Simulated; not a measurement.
# S4, PBE0: a self-consistent calculation at fixed positions

Program: an electronic-structure code (development build), plane waves with its own PAW datasets. The cell is a known structure type with other elements put in, then strained and with its atoms displaced. It was generated, and needn't be a real material.

## Input

Lengths are in Å, energies in eV and positions fractional. Keys for the starting density, mixing and convergence are left out.

```yaml
crystal:
  lattice:
    - [2.869988, 2.058944, -0.006058]
    - [2.90528, -2.108273, -0.005243]
    - [0.01475, 0.001487, -7.665348]
  atoms:
    - { symbol: S, position: [0.08544, 0.861737, 0.90273] }
    - { symbol: S, position: [0.35561, 0.662404, 0.410687] }
    - { symbol: S, position: [0.881684, 0.082708, 0.092902] }
    - { symbol: S, position: [0.667352, 0.343547, 0.608001] }
kpoints:
  mp_grid: { grid: [3, 3, 2], shift: [0, 0, 0] }
magnetization:
  spin_polarized: false
scf:
  occupations: { method: fermi_dirac, width: 0.0729 }
hamiltonian:
  pseudopotentials: { kind: paw }
  xc: pbe0
basis:
  ecutwfc: 420
```

## Result

The hybrid ran on the mesh above. Its free energy and density were then corrected to a 5×5×3 mesh, by adding the change that a PBE run showed between the two meshes.

- Free energy: -3606.6807 eV per cell, -901.6702 eV per atom (its zero depends on the PAW datasets)
- Valence electrons: 24
- k-points at the start of the run: 10
- Spin: not polarised

Electrons near each atom are the smooth valence density's integral over a sphere (radii in Å: S 1.32). The spheres may overlap, only waves up to 11 Å⁻¹ are summed, and the values aren't ionic charges.

| Atom | Electrons |
|---|---|
| S 1 | 5.75 |
| S 2 | 5.20 |
| S 3 | 5.74 |
| S 4 | 5.21 |

Long-wave Fourier components of the smooth valence density, as its integral over the cell times exp(-iG·r), in electrons:

| h k l | d, Å | Re | Im |
|---|---|---|---|
| 0 0 1 | 7.665 | 0.07 | 0.62 |
| 0 0 2 | 3.833 | 4.89 | -0.20 |
| 0 1 0 | 3.407 | 1.34 | 0.88 |
| 1 0 0 | 3.352 | 1.41 | 0.73 |
| 0 1 1 | 3.115 | 6.42 | -0.09 |
| 0 1 -1 | 3.111 | 5.02 | 0.84 |
| 1 0 1 | 3.074 | 5.05 | 0.63 |
| 1 0 -1 | 3.068 | 6.68 | 0.10 |
| 1 1 0 | 2.887 | 9.05 | 0.88 |
| 1 1 1 | 2.705 | -0.04 | 1.47 |
| 1 1 -1 | 2.699 | 0.29 | 1.05 |
| 0 0 3 | 2.555 | 0.30 | -0.21 |
| 0 1 2 | 2.549 | -4.41 | 0.24 |
| 0 1 -2 | 2.544 | 5.42 | 0.69 |

This state isn't known to be the ground state.
